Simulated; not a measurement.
# Tl2S4In2, LDA: a self-consistent calculation at fixed positions

Program: an electronic-structure code (development build), plane waves with its own PAW datasets. The cell is strained, with displaced atoms. It was generated, and needn't be a real material.

## Input

Lengths are in Å, energies in eV and positions fractional. Keys for the starting density, mixing and convergence are left out.

```yaml
crystal:
  lattice:
    - [3.718584, 0.0478, 0.010535]
    - [-1.817896, 3.168844, 0.003754]
    - [0.041226, 0.040764, 14.319452]
  atoms:
    - { symbol: Tl, position: [0.352649, 0.698339, 0.490046] }
    - { symbol: S, position: [0.961076, 0.031137, 0.327126] }
    - { symbol: S, position: [0.984268, 0.993502, 0.672581] }
    - { symbol: S, position: [0.319841, 0.655565, 0.181717] }
    - { symbol: S, position: [0.364915, 0.634822, 0.84456] }
    - { symbol: Tl, position: [0.983839, 0.978235, 0.004017] }
    - { symbol: In, position: [0.64193, 0.313596, 0.250091] }
    - { symbol: In, position: [0.713887, 0.358742, 0.758834] }
kpoints:
  mp_grid: { grid: [6, 6, 2], shift: [0.5, 0.0, 0.5] }
magnetization:
  spin_polarized: false
scf:
  occupations: { method: fermi_dirac }
  lower_state_search: "off"
hamiltonian:
  pseudopotentials: { kind: paw }
  xc: lda
basis:
  ecutwfc: 420
```

## Result

- Free energy: -36686.8000 eV per cell, -4585.8500 eV per atom (its zero depends on the PAW datasets)
- Energy extrapolated to zero smearing: -36686.7977 eV per cell
- Valence electrons: 76
- k-points at the start of the run: 36
- Spin: not polarised

Electrons near each atom are the smooth valence density's integral over a sphere (radii in Å: Tl 1.40, S 1.32, In 1.40). The spheres may overlap, only waves up to 11 Å⁻¹ are summed, and the values aren't ionic charges.

| Atom | Electrons |
|---|---|
| Tl 1 | 11.17 |
| S 2 | 5.61 |
| S 3 | 5.47 |
| S 4 | 5.63 |
| S 5 | 5.49 |
| Tl 6 | 11.18 |
| In 7 | 12.15 |
| In 8 | 11.87 |

Long-wave Fourier components of the smooth valence density, as the integral over the cell of the density times exp(-iG·r), in electrons:

| h k l | d, Å | Re | Im |
|---|---|---|---|
| 0 0 1 | 14.319 | 0.95 | -1.58 |
| 0 0 2 | 7.160 | -11.6 | 2.99 |
| 0 0 3 | 4.773 | -1.25 | -0.27 |
| 0 0 4 | 3.580 | 27.5 | 0.26 |
| 1 0 0 | 3.249 | -1.24 | 4.86 |
| 0 1 0 | 3.192 | -0.89 | -1.24 |
| 1 -1 0 | 3.177 | -1.66 | -0.49 |
| 1 0 1 | 3.174 | 5.16 | 7.03 |
| 1 0 -1 | 3.163 | 9.34 | 1.32 |
| 0 1 1 | 3.119 | 3.89 | -5.73 |
| 0 1 -1 | 3.112 | 5.66 | -1.79 |
| 1 -1 1 | 3.103 | 8.06 | -4.27 |
| 1 -1 -1 | 3.100 | 7.12 | -4.78 |
| 1 0 2 | 2.967 | 7.17 | -17.8 |

This state isn't known to be the ground state.
